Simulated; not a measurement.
# Nb2S2C, r2SCANh: a self-consistent calculation at fixed positions

Program: an electronic-structure code (development build), plane waves with its own PAW datasets. The cell is strained, with displaced atoms. It was generated, and needn't be a real material.

## Input

Lengths are in Å, energies in eV and positions fractional. Keys for the starting density, mixing and convergence are left out.

```yaml
crystal:
  lattice:
    - [3.320265, -0.085702, -0.009788]
    - [-1.734353, 2.880428, 0.061335]
    - [-0.02559, 0.170397, 8.603104]
  atoms:
    - { symbol: Nb, position: [0.350139, 0.76094, 0.147363] }
    - { symbol: Nb, position: [0.712148, 0.383813, 0.863952] }
    - { symbol: S, position: [0.376477, 0.764317, 0.692827] }
    - { symbol: S, position: [0.642324, 0.266795, 0.377957] }
    - { symbol: C, position: [0.013939, 0.047527, 0.989086] }
kpoints:
  mp_grid: { grid: [4, 4, 1], shift: [0, 0, 0] }
magnetization:
  spin_polarized: false
scf:
  occupations: { method: methfessel_paxton, width: 0.1658 }
hamiltonian:
  pseudopotentials: { kind: paw }
  xc: r2scanh
basis:
  ecutwfc: 500
```

## Result

The hybrid ran on the mesh above. Its free energy and density were then corrected to a 6×6×2 mesh, by adding the change that an r2SCAN run showed between the two meshes.

- Free energy: -11193.0543 eV per cell, -2238.6109 eV per atom (its zero depends on the PAW datasets)
- Valence electrons: 42
- k-points at the start of the run: 10
- Spin: not polarised

Electrons near each atom are the smooth valence density's integral over a sphere (radii in Å: Nb 1.40, S 1.32, C 1.06). The spheres may overlap, only waves up to 11 Å⁻¹ are summed, and the values aren't ionic charges.

| Atom | Electrons |
|---|---|
| Nb 1 | 11.25 |
| Nb 2 | 11.74 |
| S 3 | 5.60 |
| S 4 | 5.18 |
| C 5 | 3.97 |

Long-wave Fourier components of the smooth valence density, as the integral over the cell of the density times exp(-iG·r), in electrons:

| h k l | d, Å | Re | Im |
|---|---|---|---|
| 0 0 1 | 8.598 | 12.7 | 1.04 |
| 0 0 2 | 4.299 | -3.52 | 2.11 |
| 1 -1 0 | 2.929 | -10.1 | -1.95 |
| 0 0 3 | 2.866 | -5.23 | -1.31 |
| 0 1 0 | 2.833 | -2.09 | 1.41 |
| 1 0 0 | 2.800 | -5.97 | 1.00 |
| 1 -1 -1 | 2.794 | -5.35 | -2.12 |
| 1 -1 1 | 2.752 | 2.88 | 1.01 |
| 0 1 1 | 2.723 | 3.74 | -2.18 |
| 1 0 1 | 2.675 | -4.97 | 1.43 |
| 0 1 -1 | 2.660 | -4.67 | 4.20 |
| 1 0 -1 | 2.650 | 5.97 | -1.22 |
| 1 -1 -2 | 2.449 | -4.58 | -2.30 |
| 0 1 2 | 2.410 | 12.8 | -6.81 |

This state isn't known to be the ground state.
